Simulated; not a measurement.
# Li2F2, r2SCAN: a self-consistent calculation at fixed positions

Program: an electronic-structure code (development build), plane waves with its own PAW datasets. The cell is strained, with displaced atoms. It was generated, and needn't be a real material.

## Input

Lengths are in Å, energies in eV and positions fractional. Keys for the starting density, mixing and convergence are left out.

```yaml
crystal:
  lattice:
    - [-2.003097, 0.003574, 2.006718]
    - [2.064204, 0.114262, 2.067826]
    - [0.110688, 4.223048, 0.117835]
  atoms:
    - { symbol: Li, position: [0.117164, 0.06773, 0.990609] }
    - { symbol: Li, position: [0.516468, 0.513482, 0.473858] }
    - { symbol: F, position: [0.069127, 0.009154, 0.461417] }
    - { symbol: F, position: [0.509981, 0.534389, 0.026946] }
kpoints:
  mp_grid: { grid: [6, 6, 4], shift: [0.5, 0.0, 0.5] }
magnetization:
  spin_polarized: false
scf:
  occupations: { method: gaussian, width: 0.1491 }
  lower_state_search: "off"
hamiltonian:
  pseudopotentials: { kind: paw }
  xc: r2scan
basis:
  ecutwfc: 500
```

## Result

- Free energy: -2036.3094 eV per cell, -509.0773 eV per atom (its zero depends on the PAW datasets)
- Energy extrapolated to zero smearing: -2036.3094 eV per cell
- Valence electrons: 20
- k-points at the start of the run: 72
- Spin: not polarised

Electrons near each atom are the smooth valence density's integral over a sphere (radii in Å: Li 1.40, F 0.96). The spheres may overlap, only waves up to 11 Å⁻¹ are summed, and the values aren't ionic charges.

| Atom | Electrons |
|---|---|
| Li 1 | 3.77 |
| Li 2 | 3.61 |
| F 3 | 6.77 |
| F 4 | 6.79 |

Long-wave Fourier components of the smooth valence density, as its integral over the cell times exp(-iG·r), in electrons:

| h k l | d, Å | Re | Im |
|---|---|---|---|
| 0 0 1 | 4.213 | 0.12 | -2.85 |
| 0 1 0 | 2.915 | -0.04 | 0.27 |
| 1 0 0 | 2.835 | -0.96 | -3.00 |
| 0 1 1 | 2.489 | -6.20 | 0.48 |
| 1 0 1 | 2.355 | -6.31 | 1.05 |
| 1 0 -1 | 2.350 | -5.63 | 0.82 |
| 0 1 -1 | 2.315 | -6.06 | 0.42 |
| 0 0 2 | 2.107 | 10.8 | 1.25 |
| 1 1 0 | 2.034 | 9.64 | -4.74 |
| 1 -1 0 | 2.031 | 10.8 | -1.37 |
| 1 1 1 | 1.873 | -1.04 | -1.95 |
| 1 -1 -1 | 1.868 | 0.43 | 3.06 |
| 1 1 -1 | 1.793 | 0.05 | 1.14 |
| 1 -1 1 | 1.793 | 0.01 | -0.15 |

This state isn't known to be the ground state.
